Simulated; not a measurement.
# Al2As2, r2SCAN: a self-consistent calculation at fixed positions

Program: an electronic-structure code (development build), plane waves with its own PAW datasets. The cell is strained, with displaced atoms. It was generated, and needn't be a real material.

## Input

Lengths are in Å, energies in eV and positions fractional. Keys for the starting density, mixing and convergence are left out.

```yaml
crystal:
  lattice:
    - [-2.715561, 5.455944, 2.71053]
    - [2.75815, -0.004416, 2.761952]
    - [2.750444, 2.743769, 0.003289]
  atoms:
    - { symbol: Al, position: [0.008745, 0.007833, 0.991378] }
    - { symbol: Al, position: [0.495901, 0.501855, 0.005936] }
    - { symbol: As, position: [0.132525, 0.374842, 0.233524] }
    - { symbol: As, position: [0.622654, 0.8826, 0.251651] }
kpoints:
  mp_grid: { grid: [3, 5, 6], shift: [0.5, 0.0, 0.5] }
magnetization:
  spin_polarized: false
scf:
  occupations: { method: fermi_dirac }
  lower_state_search: "off"
hamiltonian:
  pseudopotentials: { kind: paw }
  xc: r2scan
basis:
  ecutwfc: 500
```

## Result

- Free energy: -10812.1500 eV per cell, -2703.0375 eV per atom (its zero depends on the PAW datasets)
- Energy extrapolated to zero smearing: -10812.1500 eV per cell
- Valence electrons: 36
- k-points at the start of the run: 45
- Spin: not polarised

Electrons near each atom are the smooth valence density's integral over a sphere (radii in Å: Al 1.40, As 1.40). The spheres may overlap, only waves up to 11 Å⁻¹ are summed, and the values aren't ionic charges.

| Atom | Electrons |
|---|---|
| Al 1 | 2.35 |
| Al 2 | 2.45 |
| As 3 | 14.58 |
| As 4 | 14.51 |

Long-wave Fourier components of the smooth valence density, as the integral over the cell of the density times exp(-iG·r), in electrons:

| h k l | d, Å | Re | Im |
|---|---|---|---|
| 1 0 0 | 6.284 | -0.63 | -0.73 |
| 0 1 0 | 3.327 | 0.35 | -0.42 |
| 0 1 1 | 3.320 | -1.23 | -1.23 |
| 1 0 1 | 3.311 | 0.39 | -0.39 |
| 1 -1 0 | 3.181 | 1.07 | 21.2 |
| 1 1 1 | 3.175 | 1.06 | 21.1 |
| 0 0 1 | 3.170 | 2.19 | -21.0 |
| 2 0 0 | 3.142 | 0.47 | -21.0 |
| 1 1 0 | 2.747 | -18.4 | 0.73 |
| 1 -1 -1 | 2.744 | -18.3 | 0.76 |
| 2 0 1 | 2.737 | -18.4 | -0.27 |
| 2 -1 0 | 2.516 | 1.09 | -1.12 |
| 2 1 1 | 2.513 | -0.23 | 0.22 |
| 1 0 -1 | 2.512 | 1.04 | -1.21 |

This state isn't known to be the ground state.
